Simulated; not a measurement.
# F4Hg2Al2, r2SCAN: a self-consistent calculation at fixed positions

Program: an electronic-structure code (development build), plane waves with its own PAW datasets. The cell is a known structure type with other elements put in, at an estimated volume. It was generated, and needn't be a real material.

## Input

Lengths are in Å, energies in eV and positions fractional. Keys for the starting density, mixing and convergence are left out.

```yaml
crystal:
  lattice:
    - [2.712581, 4.698324, 0.0]
    - [-2.712581, 4.698324, 0.0]
    - [-2.712581, 1.566105, 4.661654]
  atoms:
    - { symbol: F, position: [0.5, 0.5, 0.0] }
    - { symbol: F, position: [0.0, 0.5, 0.0] }
    - { symbol: F, position: [0.5, 0.0, 0.0] }
    - { symbol: F, position: [0.5, 0.0, 0.5] }
    - { symbol: Hg, position: [0.123, 0.754, 0.369] }
    - { symbol: Hg, position: [0.877, 0.246, 0.631] }
    - { symbol: Al, position: [0.381, 0.238, 0.143] }
    - { symbol: Al, position: [0.619, 0.762, 0.857] }
kpoints:
  mp_grid: { grid: [4, 5, 4], shift: [0.0, 0.0, 0.0] }
magnetization:
  spin_polarized: false
scf:
  occupations: { method: fermi_dirac }
  lower_state_search: "off"
hamiltonian:
  pseudopotentials: { kind: paw }
  xc: r2scan
basis:
  ecutwfc: 500
```

## Result

- Free energy: -31978.6790 eV per cell, -3997.3349 eV per atom (its zero depends on the PAW datasets)
- Energy extrapolated to zero smearing: -31978.6554 eV per cell
- Valence electrons: 74
- k-points at the start of the run: 42
- Spin: not polarised

Electrons near each atom are the smooth valence density's integral over a sphere (radii in Å: F 0.96, Hg 1.40, Al 1.40). The spheres may overlap, only waves up to 11 Å⁻¹ are summed, and the values aren't ionic charges.

| Atom | Electrons |
|---|---|
| F 1 | 6.89 |
| F 2 | 6.89 |
| F 3 | 6.89 |
| F 4 | 6.91 |
| Hg 5 | 18.62 |
| Hg 6 | 18.62 |
| Al 7 | 5.05 |
| Al 8 | 5.05 |

Long-wave Fourier components of the smooth valence density, as its integral over the cell times exp(-iG·r), in electrons:

| h k l | d, Å | Re | Im |
|---|---|---|---|
| 0 0 1 | 4.662 | -8.11 | 0.00 |
| 0 1 1 | 4.454 | 8.85 | 0.00 |
| 1 0 0 | 4.454 | 8.85 | 0.00 |
| 1 1 0 | 4.454 | 8.85 | 0.00 |
| 1 1 1 | 3.900 | 0.91 | 0.00 |
| 0 1 0 | 3.900 | 0.91 | 0.00 |
| 1 0 -1 | 3.900 | 0.92 | 0.00 |
| 0 1 2 | 2.805 | -24.1 | 0.00 |
| 1 0 1 | 2.805 | -24.1 | 0.00 |
| 1 1 -1 | 2.805 | -24.0 | 0.00 |
| 1 2 1 | 2.713 | 23.2 | 0.00 |
| 1 -1 -1 | 2.713 | 23.2 | 0.00 |
| 2 1 0 | 2.713 | 23.2 | 0.00 |
| 1 1 2 | 2.403 | -24.5 | 0.00 |

This state isn't known to be the ground state.
